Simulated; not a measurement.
# InAu5, r2SCAN: a self-consistent calculation at fixed positions

Program: an electronic-structure code (development build), plane waves with its own PAW datasets. The cell is a known structure type with other elements put in, then strained and with its atoms displaced. It was generated, and needn't be a real material.

## Input

Lengths are in Å, energies in eV and positions fractional. Keys for the starting density, mixing and convergence are left out.

```yaml
crystal:
  lattice:
    - [2.767193, 4.791085, 0.004051]
    - [-2.772326, 4.794049, 0.00059]
    - [0.002839, 0.002198, 4.54272]
  atoms:
    - { symbol: In, position: [0.978318, 0.993621, 0.016377] }
    - { symbol: Au, position: [0.305726, 0.353322, 0.004535] }
    - { symbol: Au, position: [0.664648, 0.680747, 0.021055] }
    - { symbol: Au, position: [0.496036, 0.500996, 0.489806] }
    - { symbol: Au, position: [0.460952, 0.019671, 0.537655] }
    - { symbol: Au, position: [0.029745, 0.484991, 0.501828] }
kpoints:
  mp_grid: { grid: [4, 4, 4], shift: [0.0, 0.0, 0.5] }
magnetization:
  spin_polarized: false
scf:
  occupations: { method: fermi_dirac }
  lower_state_search: "off"
hamiltonian:
  pseudopotentials: { kind: paw }
  xc: r2scan
basis:
  ecutwfc: 500
```

## Result

- Free energy: -71428.6152 eV per cell, -11904.7692 eV per atom (its zero depends on the PAW datasets)
- Energy extrapolated to zero smearing: -71428.5732 eV per cell
- Valence electrons: 108
- k-points at the start of the run: 32
- Spin: not polarised

Electrons near each atom are the smooth valence density's integral over a sphere (radii in Å: In 1.40, Au 1.40). The spheres may overlap, only waves up to 11 Å⁻¹ are summed, and the values aren't ionic charges.

| Atom | Electrons |
|---|---|
| In 1 | 11.25 |
| Au 2 | 18.01 |
| Au 3 | 17.89 |
| Au 4 | 17.96 |
| Au 5 | 18.02 |
| Au 6 | 18.08 |

Long-wave Fourier components of the smooth valence density, as its integral over the cell times exp(-iG·r), in electrons:

| h k l | d, Å | Re | Im |
|---|---|---|---|
| 0 1 0 | 4.798 | -21.5 | -1.16 |
| 1 0 0 | 4.794 | -18.6 | -6.91 |
| 1 1 0 | 4.793 | -22.6 | 1.84 |
| 0 0 1 | 4.543 | -4.99 | -0.69 |
| 1 0 1 | 3.300 | 11.4 | 3.90 |
| 0 1 -1 | 3.300 | 6.52 | 0.55 |
| 1 1 1 | 3.299 | 5.65 | -1.80 |
| 0 1 1 | 3.298 | 9.82 | 7.98 |
| 1 1 -1 | 3.295 | 6.77 | 5.38 |
| 1 0 -1 | 3.295 | 7.45 | 7.45 |
| 1 -1 0 | 2.770 | 18.4 | 4.43 |
| 1 2 0 | 2.769 | 17.4 | -1.23 |
| 2 1 0 | 2.766 | 16.9 | 10.3 |
| 0 2 0 | 2.399 | 24.8 | 1.67 |

This state isn't known to be the ground state.
